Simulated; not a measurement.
# Fe4Cr4P4, PBE: a self-consistent calculation at fixed positions

Program: an electronic-structure code (development build), plane waves with its own PAW datasets. The cell is strained, with displaced atoms. It was generated, and needn't be a real material.

## Input

Lengths are in Å, energies in eV and positions fractional. Keys for the starting density, mixing and convergence are left out.

```yaml
crystal:
  lattice:
    - [5.84904, 0.034085, 0.009596]
    - [0.020855, 3.549211, -0.01003]
    - [0.010953, -0.018711, 6.756279]
  atoms:
    - { symbol: Fe, position: [0.140951, 0.206541, 0.60087] }
    - { symbol: Fe, position: [0.371192, 0.794839, 0.095554] }
    - { symbol: Fe, position: [0.615185, 0.193074, 0.931867] }
    - { symbol: Fe, position: [0.870801, 0.782262, 0.416759] }
    - { symbol: Cr, position: [0.033538, 0.270004, 0.151479] }
    - { symbol: Cr, position: [0.460338, 0.728934, 0.67219] }
    - { symbol: Cr, position: [0.512962, 0.236866, 0.302209] }
    - { symbol: Cr, position: [0.985877, 0.758907, 0.856131] }
    - { symbol: P, position: [0.786568, 0.370548, 0.617319] }
    - { symbol: P, position: [0.742682, 0.790018, 0.123069] }
    - { symbol: P, position: [0.23693, 0.173423, 0.865624] }
    - { symbol: P, position: [0.185764, 0.737079, 0.382771] }
kpoints:
  mp_grid: { grid: [3, 5, 3], shift: [0.0, 0.0, 0.0] }
magnetization:
  spin_polarized: false
scf:
  occupations: { method: fermi_dirac }
  lower_state_search: "off"
hamiltonian:
  pseudopotentials: { kind: paw }
  xc: pbe
basis:
  ecutwfc: 420
```

## Result

- Free energy: -34456.6489 eV per cell, -2871.3874 eV per atom (its zero depends on the PAW datasets)
- Energy extrapolated to zero smearing: -34456.4118 eV per cell
- Valence electrons: 140
- k-points at the start of the run: 23
- Spin: not polarised

Electrons near each atom are the smooth valence density's integral over a sphere (radii in Å: Fe 1.40, Cr 1.40, P 1.39). The spheres may overlap, only waves up to 11 Å⁻¹ are summed, and the values aren't ionic charges.

| Atom | Electrons |
|---|---|
| Fe 1 | 16.97 |
| Fe 2 | 16.69 |
| Fe 3 | 16.48 |
| Fe 4 | 17.07 |
| Cr 5 | 13.78 |
| Cr 6 | 13.53 |
| Cr 7 | 13.56 |
| Cr 8 | 13.99 |
| P 9 | 5.34 |
| P 10 | 5.74 |
| P 11 | 6.30 |
| P 12 | 5.98 |

Long-wave Fourier components of the smooth valence density, as its integral over the cell times exp(-iG·r), in electrons:

| h k l | d, Å | Re | Im |
|---|---|---|---|
| 0 0 1 | 6.756 | 5.76 | -1.82 |
| 1 0 0 | 5.849 | 0.95 | -4.97 |
| 1 0 1 | 4.429 | -7.87 | 2.60 |
| 1 0 -1 | 4.415 | -14.0 | -1.99 |
| 0 1 0 | 3.549 | 12.5 | 1.41 |
| 0 0 2 | 3.378 | 3.15 | -5.22 |
| 0 1 -1 | 3.149 | 8.51 | -2.46 |
| 0 1 1 | 3.135 | -0.58 | -3.14 |
| 1 1 0 | 3.050 | -4.06 | 0.74 |
| 1 -1 0 | 3.018 | -0.33 | -3.18 |
| 1 0 2 | 2.929 | -22.3 | 8.49 |
| 2 0 0 | 2.924 | 26.8 | 0.10 |
| 1 0 -2 | 2.921 | 32.3 | 1.30 |
| 1 1 -1 | 2.783 | 7.34 | -0.09 |

This state isn't known to be the ground state.
